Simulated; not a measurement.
# Ga2H2GeCaNa2, a composed functional: a self-consistent calculation at fixed positions

Program: an electronic-structure code (development build), plane waves with its own PAW datasets. The cell is a crystal's, with a point defect. It was generated, and needn't be a real material.

## Input

Lengths are in Å, energies in eV and positions fractional. Keys for the starting density, mixing and convergence are left out.

```yaml
crystal:
  lattice:
    - [2.075032, 3.742619, -4.822548]
    - [-1.968698, 3.619829, -0.045986]
    - [2.202268, 3.693284, 4.840618]
  atoms:
    - { symbol: Ga, position: [0.092821, 0.619023, 0.634824] }
    - { symbol: Ga, position: [0.537747, 0.736936, 0.103793] }
    - { symbol: H, position: [0.377319, 0.656953, 0.330258] }
    - { symbol: H, position: [0.864904, 0.692792, 0.787855] }
    - { symbol: Ge, position: [0.45709, 0.340008, 0.876145] }
    - { symbol: Ca, position: [0.939076, 0.341153, 0.386629] }
    - { symbol: Na, position: [0.012031, 0.952521, 0.010937] }
    - { symbol: Na, position: [0.459456, 0.046347, 0.492818] }
kpoints:
  mp_grid: { grid: [3, 5, 3], shift: [0.5, 0.5, 0.0] }
magnetization:
  spin_polarized: false
scf:
  occupations: { method: gaussian, width: 0.0133 }
  lower_state_search: "off"
hamiltonian:
  pseudopotentials: { kind: paw }
  xc: { exchange: rpbe, correlation: none }
total_charge: 1
basis:
  ecutwfc: 420
```

## Result

- Free energy: -16544.4453 eV per cell, -2068.0557 eV per atom (its zero depends on the PAW datasets)
- Energy extrapolated to zero smearing: -16544.4449 eV per cell
- Valence electrons: 69
- k-points at the start of the run: 23
- Spin: not polarised

Electrons near each atom are the smooth valence density's integral over a sphere (radii in Å: Ga 1.40, H 0.66, Ge 1.40, Ca 1.40, Na 1.40). The spheres may overlap, only waves up to 11 Å⁻¹ are summed, and the values aren't ionic charges.

| Atom | Electrons |
|---|---|
| Ga 1 | 12.24 |
| Ga 2 | 12.14 |
| H 3 | 0.63 |
| H 4 | 0.62 |
| Ge 5 | 13.02 |
| Ca 6 | 8.63 |
| Na 7 | 8.25 |
| Na 8 | 8.27 |

Long-wave Fourier components of the smooth valence density, as its integral over the cell times exp(-iG·r), in electrons:

| h k l | d, Å | Re | Im |
|---|---|---|---|
| 0 0 1 | 5.881 | 4.00 | 4.37 |
| 1 0 0 | 5.778 | -5.94 | -6.49 |
| 1 0 -1 | 4.830 | -21.5 | 1.79 |
| 1 1 0 | 3.817 | -2.12 | 5.90 |
| 0 1 1 | 3.755 | 6.70 | -2.49 |
| 1 1 1 | 3.666 | -7.95 | -0.33 |
| 1 0 1 | 3.655 | -2.87 | 5.38 |
| 0 1 0 | 3.510 | -4.33 | 3.93 |
| 1 0 -2 | 2.967 | -0.31 | 3.65 |
| 0 0 2 | 2.941 | 14.3 | -1.82 |
| 2 1 0 | 2.936 | 19.0 | 3.46 |
| 2 0 -1 | 2.927 | 4.49 | -1.75 |
| 0 1 2 | 2.905 | 39.6 | -1.61 |
| 2 0 0 | 2.889 | 35.5 | -0.06 |

This state isn't known to be the ground state.
